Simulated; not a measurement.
# Os2P2S6, PBE: a self-consistent calculation at fixed positions

Program: an electronic-structure code (development build), plane waves with its own PAW datasets. The cell is a known structure type with other elements put in, at an estimated volume. It was generated, and needn't be a real material.

## Input

Lengths are in Å, energies in eV and positions fractional. Keys for the starting density, mixing and convergence are left out.

```yaml
crystal:
  lattice:
    - [5.589307, 3.523361, 0.0]
    - [5.589307, -3.523361, 0.0]
    - [3.817308, 0.0, -5.337528]
  atoms:
    - { symbol: Os, position: [0.2407, 0.7593, 0.0] }
    - { symbol: Os, position: [0.7593, 0.2407, 0.0] }
    - { symbol: P, position: [0.1539, 0.1539, 0.4194] }
    - { symbol: P, position: [0.8461, 0.8461, 0.5806] }
    - { symbol: S, position: [0.7788, 0.2212, 0.5] }
    - { symbol: S, position: [0.2212, 0.7788, 0.5] }
    - { symbol: S, position: [0.1978, 0.1978, 0.6739] }
    - { symbol: S, position: [0.8022, 0.8022, 0.3261] }
    - { symbol: S, position: [0.3192, 0.3192, 0.0615] }
    - { symbol: S, position: [0.6808, 0.6808, 0.9385] }
kpoints:
  mp_grid: { grid: [3, 3, 4], shift: [0.0, 0.0, 0.5] }
magnetization:
  spin_polarized: false
scf:
  occupations: { method: cold, width: 0.13 }
  lower_state_search: "off"
hamiltonian:
  pseudopotentials: { kind: paw }
  xc: pbe
basis:
  ecutwfc: 420
```

## Result

- Free energy: -29686.1553 eV per cell, -2968.6155 eV per atom (its zero depends on the PAW datasets)
- Energy extrapolated to zero smearing: -29686.1541 eV per cell
- Valence electrons: 78
- k-points at the start of the run: 12
- Spin: not polarised

Electrons near each atom are the smooth valence density's integral over a sphere (radii in Å: Os 1.40, P 1.39, S 1.32). The spheres may overlap, only waves up to 11 Å⁻¹ are summed, and the values aren't ionic charges.

| Atom | Electrons |
|---|---|
| Os 1 | 14.42 |
| Os 2 | 14.42 |
| P 3 | 5.58 |
| P 4 | 5.58 |
| S 5 | 5.41 |
| S 6 | 5.41 |
| S 7 | 5.47 |
| S 8 | 5.47 |
| S 9 | 5.51 |
| S 10 | 5.51 |

Long-wave Fourier components of the smooth valence density, as its integral over the cell times exp(-iG·r), in electrons:

| h k l | d, Å | Re | Im |
|---|---|---|---|
| 0 1 0 | 5.570 | 6.38 | 0.00 |
| 1 0 0 | 5.570 | 6.38 | 0.00 |
| 0 0 1 | 5.338 | 15.4 | 0.00 |
| 1 1 1 | 5.305 | 21.6 | 0.00 |
| 0 1 1 | 4.802 | -6.16 | 0.00 |
| 1 0 1 | 4.802 | -6.16 | 0.00 |
| 1 1 0 | 4.546 | 18.8 | 0.00 |
| 1 -1 0 | 3.523 | -9.50 | 0.00 |
| 0 1 -1 | 3.309 | -6.39 | 0.00 |
| 1 0 -1 | 3.309 | -6.39 | 0.00 |
| 1 2 1 | 3.294 | 8.19 | 0.00 |
| 2 1 1 | 3.294 | 8.19 | 0.00 |
| 1 1 2 | 3.281 | 27.8 | 0.00 |
| 1 -1 1 | 2.941 | -13.7 | 0.00 |

This state isn't known to be the ground state.
